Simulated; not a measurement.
# Ta2P2, r2SCAN: a self-consistent calculation at fixed positions

Program: an electronic-structure code (development build), plane waves with its own PAW datasets. The cell is strained, with displaced atoms. It was generated, and needn't be a real material.

## Input

Lengths are in Å, energies in eV and positions fractional. Keys for the starting density, mixing and convergence are left out.

```yaml
crystal:
  lattice:
    - [-0.028201, 3.318697, -0.026022]
    - [3.435366, -0.028201, -0.043792]
    - [1.778476, 1.689751, -5.471757]
  atoms:
    - { symbol: Ta, position: [0.029019, 0.013461, 0.98961] }
    - { symbol: Ta, position: [0.751338, 0.230691, 0.491377] }
    - { symbol: P, position: [0.492163, 0.498234, 0.997083] }
    - { symbol: P, position: [0.171501, 0.760813, 0.524092] }
kpoints:
  mp_grid: { grid: [6, 6, 4], shift: [0.0, 0.5, 0.0] }
magnetization:
  spin_polarized: false
scf:
  occupations: { method: fermi_dirac }
  lower_state_search: "off"
hamiltonian:
  pseudopotentials: { kind: paw }
  xc: r2scan
basis:
  ecutwfc: 500
```

## Result

- Free energy: -21407.1536 eV per cell, -5351.7884 eV per atom (its zero depends on the PAW datasets)
- Energy extrapolated to zero smearing: -21407.1263 eV per cell
- Valence electrons: 36
- k-points at the start of the run: 72
- Spin: not polarised

Electrons near each atom are the smooth valence density's integral over a sphere (radii in Å: Ta 1.40, P 1.39). The spheres may overlap, only waves up to 11 Å⁻¹ are summed, and the values aren't ionic charges.

| Atom | Electrons |
|---|---|
| Ta 1 | 11.55 |
| Ta 2 | 11.63 |
| P 3 | 5.21 |
| P 4 | 5.32 |

Long-wave Fourier components of the smooth valence density, as the integral over the cell of the density times exp(-iG·r), in electrons:

| h k l | d, Å | Re | Im |
|---|---|---|---|
| 0 0 1 | 5.435 | 0.02 | 0.73 |
| 0 1 1 | 3.300 | 3.39 | 4.90 |
| 0 1 0 | 3.250 | 6.19 | -5.73 |
| 1 0 1 | 3.188 | 4.57 | -6.20 |
| 1 0 0 | 3.159 | 5.93 | 3.85 |
| 0 0 2 | 2.717 | 14.3 | 1.01 |
| 0 1 2 | 2.526 | 5.70 | -3.83 |
| 1 0 2 | 2.467 | 3.78 | 3.60 |
| 0 1 -1 | 2.460 | 3.55 | 3.17 |
| 1 0 -1 | 2.427 | 2.77 | -5.37 |
| 1 -1 0 | 2.407 | 0.20 | -0.31 |
| 1 1 1 | 2.366 | -0.05 | -1.88 |
| 1 -1 -1 | 2.206 | 9.23 | -0.98 |
| 1 -1 1 | 2.195 | 9.36 | -0.14 |

This state isn't known to be the ground state.
